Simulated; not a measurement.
# Ni5Nd, r2SCAN +U: a self-consistent calculation at fixed positions

Program: an electronic-structure code (development build), plane waves with its own PAW datasets. The cell is a known structure type with other elements put in, at an estimated volume. It was generated, and needn't be a real material.

## Input

Lengths are in Å, energies in eV and positions fractional. Keys for the starting density, mixing and convergence are left out.

```yaml
crystal:
  lattice:
    - [4.95075338, 0.0, 0.0]
    - [-2.47537719, 4.28747929, 0.0]
    - [0.0, 0.0, 3.99872439]
  atoms:
    - { symbol: Ni, position: [0.3333, 0.6667, 0.0], spin: 2.0 }
    - { symbol: Ni, position: [0.6666, 0.3333, 0.0], spin: 2.0 }
    - { symbol: Nd, position: [0.0, 0.0, 0.0], spin: 3.0 }
    - { symbol: Ni, position: [0.5, 0.0, 0.5], spin: 2.0 }
    - { symbol: Ni, position: [0.5, 0.5, 0.5], spin: 2.0 }
    - { symbol: Ni, position: [0.0, 0.5, 0.5], spin: 2.0 }
kpoints:
  mp_grid: { grid: [4, 4, 5], shift: [0.0, 0.0, 0.0] }
magnetization:
  spin_polarized: true
scf:
  occupations: { method: fermi_dirac, width: 0.1226 }
hamiltonian:
  pseudopotentials: { kind: paw }
  xc: r2scan
  hubbard:
    projectors: all-electron-ortho-atomic
    sites:
      - { species: Nd, l: f, u_eff: 4.41 }
      - { species: Ni, l: d, u_eff: 6.45 }
basis:
  ecutwfc: 500
```

## Result

- Free energy: -36561.8880 eV per cell, -6093.6480 eV per atom (its zero depends on the PAW datasets)
- Energy extrapolated to zero smearing: -36561.8123 eV per cell
- Valence electrons: 104
- k-points at the start of the run: 42 (the crystal's symmetry wasn't imposed)
- Spin: collinear
- Total spin moment of the cell: about 8.0 μB

Electrons near each atom are the smooth valence density's integral over a sphere (radii in Å: Ni 1.38, Nd 1.40). The spheres may overlap, only waves up to 11 Å⁻¹ are summed, and the values aren't ionic charges. The spin moments are the program's own, from other spheres that don't overlap.

| Atom | Electrons | Spin moment, μB |
|---|---|---|
| Ni 1 | 17.89 | 0.98 |
| Ni 2 | 17.89 | 0.98 |
| Nd 3 | 11.57 | 2.97 |
| Ni 4 | 17.82 | 0.97 |
| Ni 5 | 17.82 | 0.97 |
| Ni 6 | 17.82 | 0.97 |

Long-wave Fourier components of the smooth valence density, as its integral over the cell times exp(-iG·r), in electrons:

| h k l | d, Å | Re | Im |
|---|---|---|---|
| 0 1 0 | 4.287 | -21.9 | 0.00 |
| 1 -1 0 | 4.287 | -21.9 | 0.00 |
| 1 0 0 | 4.287 | -21.9 | 0.00 |
| 0 0 1 | 3.999 | -6.48 | 0.00 |
| 0 1 1 | 2.924 | 6.29 | 0.00 |
| 0 1 -1 | 2.924 | 6.29 | 0.00 |
| 1 -1 1 | 2.924 | 6.28 | 0.00 |
| 1 -1 -1 | 2.924 | 6.28 | 0.00 |
| 1 0 1 | 2.924 | 6.28 | 0.00 |
| 1 0 -1 | 2.924 | 6.28 | 0.00 |
| 1 -2 0 | 2.475 | 17.1 | 0.01 |
| 1 1 0 | 2.475 | 17.1 | 0.01 |
| 2 -1 0 | 2.475 | 17.1 | 0.02 |
| 0 2 0 | 2.144 | 25.8 | 0.00 |

A later search on this cell and these settings reached a lower state, so the state above isn't the ground state. An open f shell has many self-consistent states, and a run often ends in a higher one.
